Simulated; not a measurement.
# CsCl, PBE: a self-consistent calculation at fixed positions

Program: an electronic-structure code (development build), plane waves with its own PAW datasets. The cell is a known structure type with other elements put in, at an estimated volume. It was generated, and needn't be a real material.

## Input

Lengths are in Å, energies in eV and positions fractional. Keys for the starting density, mixing and convergence are left out.

```yaml
crystal:
  lattice:
    - [0.0, 3.227378, 3.227378]
    - [3.227378, 0.0, 3.227378]
    - [3.227378, 3.227378, 0.0]
  atoms:
    - { symbol: Cs, position: [0.0, 0.0, 0.0] }
    - { symbol: Cl, position: [0.5, 0.5, 0.5] }
kpoints:
  mp_grid: { grid: [5, 5, 5], shift: [0.0, 0.0, 0.0] }
magnetization:
  spin_polarized: false
scf:
  occupations: { method: fermi_dirac }
  lower_state_search: "off"
hamiltonian:
  pseudopotentials: { kind: paw }
  xc: pbe
basis:
  ecutwfc: 420
```

## Result

- Free energy: -6753.8834 eV per cell, -3376.9417 eV per atom (its zero depends on the PAW datasets)
- Energy extrapolated to zero smearing: -6753.8834 eV per cell
- Valence electrons: 16
- k-points at the start of the run: 10
- Spin: not polarised

Electrons near each atom are the smooth valence density's integral over a sphere (radii in Å: Cs 1.40, Cl 1.28). The spheres may overlap, only waves up to 11 Å⁻¹ are summed, and the values aren't ionic charges.

| Atom | Electrons |
|---|---|
| Cs 1 | 6.74 |
| Cl 2 | 6.27 |

Long-wave Fourier components of the smooth valence density, as its integral over the cell times exp(-iG·r), in electrons:

| h k l | d, Å | Re | Im |
|---|---|---|---|
| 0 0 1 | 3.727 | -0.30 | 0.00 |
| 0 1 0 | 3.727 | -0.30 | 0.00 |
| 1 0 0 | 3.727 | -0.30 | 0.00 |
| 1 1 1 | 3.727 | -0.30 | 0.00 |
| 0 1 1 | 3.227 | 7.45 | 0.00 |
| 1 0 1 | 3.227 | 7.45 | 0.00 |
| 1 1 0 | 3.227 | 7.45 | 0.00 |
| 0 1 -1 | 2.282 | 3.37 | 0.00 |
| 1 0 -1 | 2.282 | 3.37 | 0.00 |
| 1 1 2 | 2.282 | 3.37 | 0.00 |
| 1 2 1 | 2.282 | 3.37 | 0.00 |
| 1 -1 0 | 2.282 | 3.37 | 0.00 |
| 2 1 1 | 2.282 | 3.37 | 0.00 |
| 0 1 2 | 1.946 | -0.73 | 0.00 |

This state isn't known to be the ground state.
